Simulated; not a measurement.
# Ni4Si2O8, a composed functional: a self-consistent calculation at fixed positions

Program: an electronic-structure code (development build), plane waves with its own PAW datasets. The cell is strained, with displaced atoms. It was generated, and needn't be a real material.

## Input

Lengths are in Å, energies in eV and positions fractional. Keys for the starting density, mixing and convergence are left out.

```yaml
crystal:
  lattice:
    - [-0.005854, 4.033349, 4.048037]
    - [4.071371, -0.04241, 4.084593]
    - [4.060659, 4.059193, -0.031697]
  atoms:
    - { symbol: Ni, position: [0.482175, 0.5052, 0.498911] }
    - { symbol: Ni, position: [0.064412, 0.482504, 0.480863] }
    - { symbol: Ni, position: [0.470318, 0.523227, 0.011729] }
    - { symbol: Ni, position: [0.487896, 0.012536, 0.544971] }
    - { symbol: Si, position: [0.103755, 0.117989, 0.125243] }
    - { symbol: Si, position: [0.861047, 0.884298, 0.890745] }
    - { symbol: O, position: [0.292354, 0.243042, 0.22701] }
    - { symbol: O, position: [0.213161, 0.742708, 0.785435] }
    - { symbol: O, position: [0.282124, 0.246708, 0.71219] }
    - { symbol: O, position: [0.743918, 0.23327, 0.770268] }
    - { symbol: O, position: [0.760834, 0.239024, 0.252394] }
    - { symbol: O, position: [0.72954, 0.756769, 0.748508] }
    - { symbol: O, position: [0.279638, 0.758888, 0.245428] }
    - { symbol: O, position: [0.828729, 0.701018, 0.233525] }
kpoints:
  mp_grid: { grid: [4, 4, 4], shift: [0.5, 0.0, 0.5] }
magnetization:
  spin_polarized: false
scf:
  occupations: { method: methfessel_paxton, width: 0.0372 }
  lower_state_search: "off"
hamiltonian:
  pseudopotentials: { kind: paw }
  xc: { exchange: { rpw86: 0.16, rpbe: 0.84 }, correlation: lda }
basis:
  ecutwfc: 420
```

## Result

- Free energy: -29439.8061 eV per cell, -2102.8433 eV per atom (its zero depends on the PAW datasets)
- Energy extrapolated to zero smearing: -29439.8065 eV per cell
- Valence electrons: 128
- k-points at the start of the run: 32
- Spin: not polarised

Electrons near each atom are the smooth valence density's integral over a sphere (radii in Å: Ni 1.38, Si 1.40, O 0.95). The spheres may overlap, only waves up to 11 Å⁻¹ are summed, and the values aren't ionic charges.

| Atom | Electrons |
|---|---|
| Ni 1 | 18.05 |
| Ni 2 | 18.21 |
| Ni 3 | 18.14 |
| Ni 4 | 18.76 |
| Si 5 | 5.05 |
| Si 6 | 6.02 |
| O 7 | 5.72 |
| O 8 | 5.86 |
| O 9 | 5.94 |
| O 10 | 5.81 |
| O 11 | 5.88 |
| O 12 | 5.77 |
| O 13 | 5.88 |
| O 14 | 5.81 |

Long-wave Fourier components of the smooth valence density, as its integral over the cell times exp(-iG·r), in electrons:

| h k l | d, Å | Re | Im |
|---|---|---|---|
| 0 1 0 | 4.737 | -28.2 | -0.38 |
| 0 0 1 | 4.721 | -25.7 | 0.79 |
| 1 0 0 | 4.681 | -29.4 | -11.8 |
| 1 1 1 | 4.672 | 28.1 | -8.84 |
| 1 1 0 | 4.082 | 0.89 | 9.85 |
| 0 1 1 | 4.069 | 0.86 | 14.7 |
| 1 0 1 | 4.067 | 0.31 | 0.32 |
| 0 1 -1 | 2.905 | 2.07 | -2.05 |
| 1 2 1 | 2.883 | -2.25 | -3.38 |
| 1 -1 0 | 2.882 | 0.81 | 6.92 |
| 1 0 -1 | 2.880 | 3.90 | 10.8 |
| 1 1 2 | 2.871 | 0.27 | 12.0 |
| 2 1 1 | 2.857 | -2.84 | 0.71 |
| 1 2 0 | 2.473 | -22.0 | -0.98 |

This state isn't known to be the ground state.
